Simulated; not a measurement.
# CaO2Rh, r2SCAN: a self-consistent calculation at fixed positions

Program: an electronic-structure code (development build), plane waves with its own PAW datasets. The cell is a known structure type with other elements put in, at an estimated volume. It was generated, and needn't be a real material.

## Input

Lengths are in Å, energies in eV and positions fractional. Keys for the starting density, mixing and convergence are left out.

```yaml
crystal:
  lattice:
    - [3.14569962, 0.0, 0.0]
    - [-1.57284981, 2.72425881, 0.0]
    - [0.0, -1.81616859, 5.25704891]
  atoms:
    - { symbol: Ca, position: [0.0, 0.0, 0.0] }
    - { symbol: O, position: [0.234, 0.468, 0.702] }
    - { symbol: O, position: [0.766, 0.532, 0.298] }
    - { symbol: Rh, position: [0.5, 0.0, 0.5] }
kpoints:
  mp_grid: { grid: [7, 7, 4], shift: [0.0, 0.0, 0.5] }
magnetization:
  spin_polarized: false
scf:
  occupations: { method: fermi_dirac }
  lower_state_search: "off"
hamiltonian:
  pseudopotentials: { kind: paw }
  xc: r2scan
basis:
  ecutwfc: 500
```

## Result

- Free energy: -9374.7227 eV per cell, -2343.6807 eV per atom (its zero depends on the PAW datasets)
- Energy extrapolated to zero smearing: -9374.6560 eV per cell
- Valence electrons: 39
- k-points at the start of the run: 56
- Spin: not polarised

Electrons near each atom are the smooth valence density's integral over a sphere (radii in Å: Ca 1.40, O 0.95, Rh 1.40). The spheres may overlap, only waves up to 11 Å⁻¹ are summed, and the values aren't ionic charges.

| Atom | Electrons |
|---|---|
| Ca 1 | 8.72 |
| O 2 | 5.74 |
| O 3 | 5.74 |
| Rh 4 | 16.56 |

Long-wave Fourier components of the smooth valence density, as its integral over the cell times exp(-iG·r), in electrons:

| h k l | d, Å | Re | Im |
|---|---|---|---|
| 0 0 1 | 5.257 | -9.75 | 0.00 |
| 0 1 -1 | 2.684 | -3.79 | 0.00 |
| 1 0 0 | 2.684 | -3.79 | 0.00 |
| 1 -1 0 | 2.684 | -3.79 | 0.00 |
| 0 0 2 | 2.628 | 7.64 | 0.00 |
| 0 1 0 | 2.575 | 6.36 | 0.00 |
| 1 0 -1 | 2.575 | 6.36 | 0.00 |
| 1 -1 1 | 2.575 | 6.36 | 0.00 |
| 0 1 -2 | 2.241 | 18.6 | 0.00 |
| 1 0 1 | 2.241 | 18.6 | 0.00 |
| 1 -1 -1 | 2.241 | 18.6 | 0.00 |
| 0 1 1 | 2.062 | -0.36 | 0.00 |
| 1 0 -2 | 2.062 | -0.36 | 0.00 |
| 1 -1 2 | 2.062 | -0.36 | 0.00 |

This state isn't known to be the ground state.
